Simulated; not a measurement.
# LuB2Os3, r2SCAN: a self-consistent calculation at fixed positions

Program: an electronic-structure code (development build), plane waves with its own PAW datasets. The cell is a known structure type with other elements put in, at an estimated volume. It was generated, and needn't be a real material.

## Input

Lengths are in Å, energies in eV and positions fractional. Keys for the starting density, mixing and convergence are left out.

```yaml
crystal:
  lattice:
    - [5.62111455, 0.0, 0.0]
    - [-2.81055728, 4.86803025, 0.0]
    - [0.0, 0.0, 3.02886801]
  atoms:
    - { symbol: Lu, position: [0.0, 0.0, 0.0] }
    - { symbol: B, position: [0.3333, 0.6667, 0.0] }
    - { symbol: B, position: [0.6666, 0.3333, 0.0] }
    - { symbol: Os, position: [0.5, 0.0, 0.5] }
    - { symbol: Os, position: [0.5, 0.5, 0.5] }
    - { symbol: Os, position: [0.0, 0.5, 0.5] }
kpoints:
  mp_grid: { grid: [4, 4, 6], shift: [0.0, 0.0, 0.0] }
magnetization:
  spin_polarized: false
scf:
  occupations: { method: cold, width: 0.1755 }
  lower_state_search: "off"
hamiltonian:
  pseudopotentials: { kind: paw }
  xc: r2scan
basis:
  ecutwfc: 500
```

## Result

- Free energy: -49251.7010 eV per cell, -8208.6168 eV per atom (its zero depends on the PAW datasets)
- Energy extrapolated to zero smearing: -49251.7000 eV per cell
- Valence electrons: 79
- k-points at the start of the run: 28
- Spin: not polarised

Electrons near each atom are the smooth valence density's integral over a sphere (radii in Å: Lu 1.40, B 1.15, Os 1.40). The spheres may overlap, only waves up to 11 Å⁻¹ are summed, and the values aren't ionic charges.

| Atom | Electrons |
|---|---|
| Lu 1 | 22.87 |
| B 2 | 3.23 |
| B 3 | 3.23 |
| Os 4 | 15.11 |
| Os 5 | 15.11 |
| Os 6 | 15.11 |

Long-wave Fourier components of the smooth valence density, as its integral over the cell times exp(-iG·r), in electrons:

| h k l | d, Å | Re | Im |
|---|---|---|---|
| 0 1 0 | 4.868 | 6.21 | 0.00 |
| 1 0 0 | 4.868 | 6.21 | 0.00 |
| 1 -1 0 | 4.868 | 6.21 | 0.00 |
| 0 0 1 | 3.029 | -7.50 | 0.00 |
| 1 1 0 | 2.811 | 10.3 | 0.00 |
| 1 -2 0 | 2.811 | 10.3 | 0.00 |
| 2 -1 0 | 2.811 | 10.3 | 0.00 |
| 0 1 1 | 2.572 | 22.1 | 0.00 |
| 0 1 -1 | 2.572 | 22.1 | 0.00 |
| 1 0 1 | 2.572 | 22.1 | 0.00 |
| 1 0 -1 | 2.572 | 22.1 | 0.00 |
| 1 -1 1 | 2.572 | 22.1 | 0.00 |
| 1 -1 -1 | 2.572 | 22.1 | 0.00 |
| 0 2 0 | 2.434 | 35.0 | 0.00 |

This state isn't known to be the ground state.
